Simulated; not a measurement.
# Pd2H8Rb4, PBE: a self-consistent calculation at fixed positions

Program: an electronic-structure code (development build), plane waves with its own PAW datasets. The cell is strained, with displaced atoms. It was generated, and needn't be a real material.

## Input

Lengths are in Å, energies in eV and positions fractional. Keys for the starting density, mixing and convergence are left out.

```yaml
crystal:
  lattice:
    - [5.691992, 0.005914, -0.00083]
    - [0.005914, 5.670105, -0.002089]
    - [-0.00121, -0.003046, 8.282706]
  atoms:
    - { symbol: Pd, position: [0.99095, 0.013092, 0.019668] }
    - { symbol: Pd, position: [0.509302, 0.501369, 0.496241] }
    - { symbol: H, position: [0.165188, 0.186773, 0.996249] }
    - { symbol: H, position: [0.296762, 0.723268, 0.509322] }
    - { symbol: H, position: [0.771306, 0.781079, 0.009102] }
    - { symbol: H, position: [0.695456, 0.315223, 0.518367] }
    - { symbol: H, position: [0.014218, 0.001079, 0.1773] }
    - { symbol: H, position: [0.499034, 0.498667, 0.714319] }
    - { symbol: H, position: [0.485107, 0.472294, 0.329779] }
    - { symbol: H, position: [0.02386, 0.003668, 0.783796] }
    - { symbol: Rb, position: [0.971041, 0.501615, 0.213484] }
    - { symbol: Rb, position: [0.002092, 0.517794, 0.741684] }
    - { symbol: Rb, position: [0.473417, 0.011238, 0.262685] }
    - { symbol: Rb, position: [0.475011, 0.988623, 0.777543] }
kpoints:
  mp_grid: { grid: [3, 3, 2], shift: [0.5, 0.0, 0.0] }
magnetization:
  spin_polarized: false
scf:
  occupations: { method: gaussian, width: 0.023 }
  lower_state_search: "off"
hamiltonian:
  pseudopotentials: { kind: paw }
  xc: pbe
basis:
  ecutwfc: 420
```

## Result

- Free energy: -27142.9519 eV per cell, -1938.7823 eV per atom (its zero depends on the PAW datasets)
- Energy extrapolated to zero smearing: -27142.9519 eV per cell
- Valence electrons: 80
- k-points at the start of the run: 10
- Spin: not polarised

Electrons near each atom are the smooth valence density's integral over a sphere (radii in Å: Pd 1.40, H 0.66, Rb 1.40). The spheres may overlap, only waves up to 11 Å⁻¹ are summed, and the values aren't ionic charges.

| Atom | Electrons |
|---|---|
| Pd 1 | 17.99 |
| Pd 2 | 17.87 |
| H 3 | 0.85 |
| H 4 | 0.65 |
| H 5 | 0.65 |
| H 6 | 0.76 |
| H 7 | 0.99 |
| H 8 | 0.64 |
| H 9 | 0.87 |
| H 10 | 0.62 |
| Rb 11 | 7.49 |
| Rb 12 | 7.48 |
| Rb 13 | 7.48 |
| Rb 14 | 7.48 |

Long-wave Fourier components of the smooth valence density, as its integral over the cell times exp(-iG·r), in electrons:

| h k l | d, Å | Re | Im |
|---|---|---|---|
| 0 0 1 | 8.283 | 1.88 | -1.99 |
| 1 0 0 | 5.692 | 0.06 | 0.58 |
| 0 1 0 | 5.670 | -0.01 | -0.33 |
| 1 0 -1 | 4.692 | 31.4 | 1.55 |
| 1 0 1 | 4.690 | 33.9 | -0.89 |
| 0 1 -1 | 4.680 | 33.2 | 0.56 |
| 0 1 1 | 4.677 | 29.9 | -2.90 |
| 0 0 2 | 4.141 | 6.66 | -3.42 |
| 1 1 0 | 4.021 | 9.61 | -4.01 |
| 1 -1 0 | 4.013 | 9.48 | -2.48 |
| 1 1 -1 | 3.619 | -3.89 | 1.22 |
| 1 1 1 | 3.616 | -5.17 | -1.85 |
| 1 -1 1 | 3.612 | 0.54 | 0.54 |
| 1 -1 -1 | 3.611 | 2.49 | 4.78 |

This state isn't known to be the ground state.
